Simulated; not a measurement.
# Pt3Ni3Be3, a composed functional: a self-consistent calculation at fixed positions

Program: an electronic-structure code (development build), plane waves with its own PAW datasets. The cell is a known structure type with other elements put in, then strained and with its atoms displaced. It was generated, and needn't be a real material.

## Input

Lengths are in Å, energies in eV and positions fractional. Keys for the starting density, mixing and convergence are left out.

```yaml
crystal:
  lattice:
    - [6.290795, 0.03362, 0.021382]
    - [-3.116282, 5.336926, -0.044211]
    - [0.011751, -0.021271, 3.487056]
  atoms:
    - { symbol: Pt, position: [0.327432, 0.661474, 0.484431] }
    - { symbol: Pt, position: [0.642323, 0.322533, 0.490844] }
    - { symbol: Ni, position: [0.239028, 0.976041, 0.496771] }
    - { symbol: Ni, position: [0.76034, 0.770392, 0.535367] }
    - { symbol: Ni, position: [0.019353, 0.267356, 0.490383] }
    - { symbol: Pt, position: [0.982685, 0.987065, 0.042357] }
    - { symbol: Be, position: [0.578377, 0.981691, 0.008163] }
    - { symbol: Be, position: [0.413684, 0.426012, 0.996466] }
    - { symbol: Be, position: [0.002666, 0.600484, 0.98693] }
kpoints:
  mp_grid: { grid: [4, 4, 5], shift: [0.5, 0.0, 0.0] }
magnetization:
  spin_polarized: false
scf:
  occupations: { method: cold, width: 0.046 }
  lower_state_search: "off"
hamiltonian:
  pseudopotentials: { kind: paw }
  xc: { exchange: { rpw86: 0.6, b88: 0.4 }, correlation: pbe }
basis:
  ecutwfc: 420
```

## Result

- Free energy: -55616.8050 eV per cell, -6179.6450 eV per atom (its zero depends on the PAW datasets)
- Energy extrapolated to zero smearing: -55616.8060 eV per cell
- Valence electrons: 114
- k-points at the start of the run: 40
- Spin: not polarised

Electrons near each atom are the smooth valence density's integral over a sphere (radii in Å: Pt 1.40, Ni 1.38, Be 1.31). The spheres may overlap, only waves up to 11 Å⁻¹ are summed, and the values aren't ionic charges.

| Atom | Electrons |
|---|---|
| Pt 1 | 17.28 |
| Pt 2 | 17.03 |
| Ni 3 | 18.20 |
| Ni 4 | 18.34 |
| Ni 5 | 18.16 |
| Pt 6 | 17.59 |
| Be 7 | 1.72 |
| Be 8 | 1.70 |
| Be 9 | 1.68 |

Long-wave Fourier components of the smooth valence density, as its integral over the cell times exp(-iG·r), in electrons:

| h k l | d, Å | Re | Im |
|---|---|---|---|
| 1 0 0 | 5.449 | 15.9 | -1.99 |
| 1 -1 0 | 5.398 | 15.4 | 0.95 |
| 0 1 0 | 5.353 | 15.9 | 3.23 |
| 0 0 1 | 3.487 | -53.5 | -3.08 |
| 2 -1 0 | 3.145 | 20.8 | 31.4 |
| 1 1 0 | 3.119 | 18.8 | -17.9 |
| 1 -2 0 | 3.090 | 18.3 | -27.9 |
| 1 -1 1 | 2.945 | 8.44 | 0.91 |
| 0 1 -1 | 2.938 | 9.78 | 1.67 |
| 1 0 -1 | 2.938 | 9.75 | 6.61 |
| 1 0 1 | 2.937 | 2.83 | 1.63 |
| 1 -1 -1 | 2.913 | 6.67 | -1.04 |
| 0 1 1 | 2.905 | 3.33 | -2.00 |
| 2 0 0 | 2.725 | -10.4 | -2.58 |

This state isn't known to be the ground state.
